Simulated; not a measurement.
# O3AlLu, r2SCAN50: a self-consistent calculation at fixed positions

Program: an electronic-structure code (development build), plane waves with its own PAW datasets. The cell is a known structure type with other elements put in, at an estimated volume. It was generated, and needn't be a real material.

## Input

Lengths are in Å, energies in eV and positions fractional. Keys for the starting density, mixing and convergence are left out.

```yaml
crystal:
  lattice:
    - [3.688232, 0.0, 0.0]
    - [0.0, 3.688232, 0.0]
    - [0.0, 0.0, 3.688232]
  atoms:
    - { symbol: O, position: [0.5, 0.0, 0.0] }
    - { symbol: O, position: [0.0, 0.5, 0.0] }
    - { symbol: O, position: [0.0, 0.0, 0.5] }
    - { symbol: Al, position: [0.0, 0.0, 0.0] }
    - { symbol: Lu, position: [0.5, 0.5, 0.5] }
kpoints:
  mp_grid: { grid: [3, 3, 3], shift: [0, 0, 0] }
magnetization:
  spin_polarized: false
scf:
  occupations: { method: gaussian, width: 0.0942 }
hamiltonian:
  pseudopotentials: { kind: paw }
  xc: r2scan50
basis:
  ecutwfc: 500
```

## Result

The hybrid ran on the mesh above. Its free energy and density were then corrected to a 5×5×5 mesh, by adding the change that an r2SCAN run showed between the two meshes.

- Free energy: -16987.7330 eV per cell, -3397.5466 eV per atom (its zero depends on the PAW datasets)
- Valence electrons: 46
- k-points at the start of the run: 4
- Spin: not polarised

Electrons near each atom are the smooth valence density's integral over a sphere (radii in Å: O 0.95, Al 1.40, Lu 1.40). The spheres may overlap, only waves up to 11 Å⁻¹ are summed, and the values aren't ionic charges.

| Atom | Electrons |
|---|---|
| O 1 | 5.91 |
| O 2 | 5.91 |
| O 3 | 5.91 |
| Al 4 | 4.71 |
| Lu 5 | 22.53 |

Long-wave Fourier components of the smooth valence density, as the integral over the cell of the density times exp(-iG·r), in electrons:

| h k l | d, Å | Re | Im |
|---|---|---|---|
| 0 0 1 | 3.688 | -12.9 | 0.00 |
| 0 1 0 | 3.688 | -12.9 | 0.00 |
| 1 0 0 | 3.688 | -12.9 | 0.00 |
| 0 1 1 | 2.608 | 11.7 | 0.00 |
| 0 1 -1 | 2.608 | 11.7 | 0.00 |
| 1 0 1 | 2.608 | 11.7 | 0.00 |
| 1 0 -1 | 2.608 | 11.7 | 0.00 |
| 1 1 0 | 2.608 | 11.7 | 0.00 |
| 1 -1 0 | 2.608 | 11.7 | 0.00 |
| 1 1 1 | 2.129 | -23.5 | 0.00 |
| 1 1 -1 | 2.129 | -23.5 | 0.00 |
| 1 -1 1 | 2.129 | -23.5 | 0.00 |
| 1 -1 -1 | 2.129 | -23.5 | 0.00 |
| 0 0 2 | 1.844 | 19.6 | 0.00 |

This state isn't known to be the ground state.
